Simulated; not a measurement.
# Co2F2O6, PBE +U: a self-consistent calculation at fixed positions

Program: an electronic-structure code (development build), plane waves with its own PAW datasets. The cell is a known structure type with other elements put in, at an estimated volume. It was generated, and needn't be a real material.

## Input

Lengths are in Å, energies in eV and positions fractional. Keys for the starting density, mixing and convergence are left out.

```yaml
crystal:
  lattice:
    - [4.61620145, 0.0, 0.0]
    - [-2.30810072, 3.99774892, 0.0]
    - [-2.30810072, 1.33258264, 4.54734662]
  symmetry: { detect: false, time_reversal: true }
  atoms:
    - { symbol: Co, position: [0.0, 0.0, 0.0], spin: 3.0 }
    - { symbol: Co, position: [0.5, 0.5, 0.5], spin: 3.0 }
    - { symbol: F, position: [0.25, 0.75, 0.75] }
    - { symbol: F, position: [0.75, 0.25, 0.25] }
    - { symbol: O, position: [0.528, 0.75, 0.75] }
    - { symbol: O, position: [0.25, 0.028, 0.75] }
    - { symbol: O, position: [0.972, 0.472, 0.75] }
    - { symbol: O, position: [0.472, 0.25, 0.25] }
    - { symbol: O, position: [0.75, 0.972, 0.25] }
    - { symbol: O, position: [0.028, 0.528, 0.25] }
kpoints:
  mp_grid: { grid: [5, 5, 4], shift: [0.0, 0.0, 0.0] }
magnetization:
  spin_polarized: true
  magnetic_field: 96.43
scf:
  occupations: { method: gaussian, width: 0.1334 }
  lower_state_search: "off"
hamiltonian:
  pseudopotentials: { kind: paw }
  xc: pbe
  hubbard:
    projectors: all-electron-ortho-atomic
    sites: [{ l: d, u_eff: 4.88, site: 0 }, { l: d, u_eff: 4.88, site: 1 }]
basis:
  ecutwfc: 420
```

## Result

- Free energy: -15227.6112 eV per cell, -1522.7611 eV per atom (its zero depends on the PAW datasets)
- Energy extrapolated to zero smearing: -15227.6089 eV per cell
- Valence electrons: 84
- k-points at the start of the run: 51
- Spin: collinear
- Total spin moment of the cell: about 4.0 μB

Electrons near each atom are the smooth valence density's integral over a sphere (radii in Å: Co 1.39, F 0.96, O 0.95). The spheres may overlap, only waves up to 11 Å⁻¹ are summed, and the values aren't ionic charges. The spin moments are the program's own, from other spheres that don't overlap.

| Atom | Electrons | Spin moment, μB |
|---|---|---|
| Co 1 | 16.79 | 2.47 |
| Co 2 | 16.79 | 2.47 |
| F 3 | 7.76 | -0.07 |
| F 4 | 7.76 | -0.07 |
| O 5 | 6.07 | -0.11 |
| O 6 | 6.07 | -0.11 |
| O 7 | 6.07 | -0.11 |
| O 8 | 6.07 | -0.11 |
| O 9 | 6.07 | -0.11 |
| O 10 | 6.07 | -0.11 |

Long-wave Fourier components of the smooth valence density, as its integral over the cell times exp(-iG·r), in electrons:

| h k l | d, Å | Re | Im |
|---|---|---|---|
| 0 1 1 | 3.449 | 9.77 | 0.00 |
| 1 0 -1 | 3.449 | 9.77 | 0.00 |
| 1 -1 0 | 3.449 | 9.77 | 0.00 |
| 0 1 -1 | 2.595 | 37.1 | 0.00 |
| 1 0 1 | 2.595 | 37.1 | 0.00 |
| 1 -1 -2 | 2.595 | 37.1 | 0.00 |
| 1 1 0 | 2.308 | 20.3 | 0.00 |
| 1 -2 -1 | 2.308 | 20.3 | 0.00 |
| 2 -1 -1 | 2.308 | 20.3 | 0.00 |
| 0 0 2 | 2.274 | -7.38 | 0.00 |
| 1 1 -1 | 2.058 | -14.5 | 0.00 |
| 1 -2 0 | 2.058 | 14.5 | 0.00 |
| 1 1 1 | 2.058 | 14.5 | 0.00 |
| 1 -2 -2 | 2.058 | -14.5 | 0.00 |

This state isn't known to be the ground state.
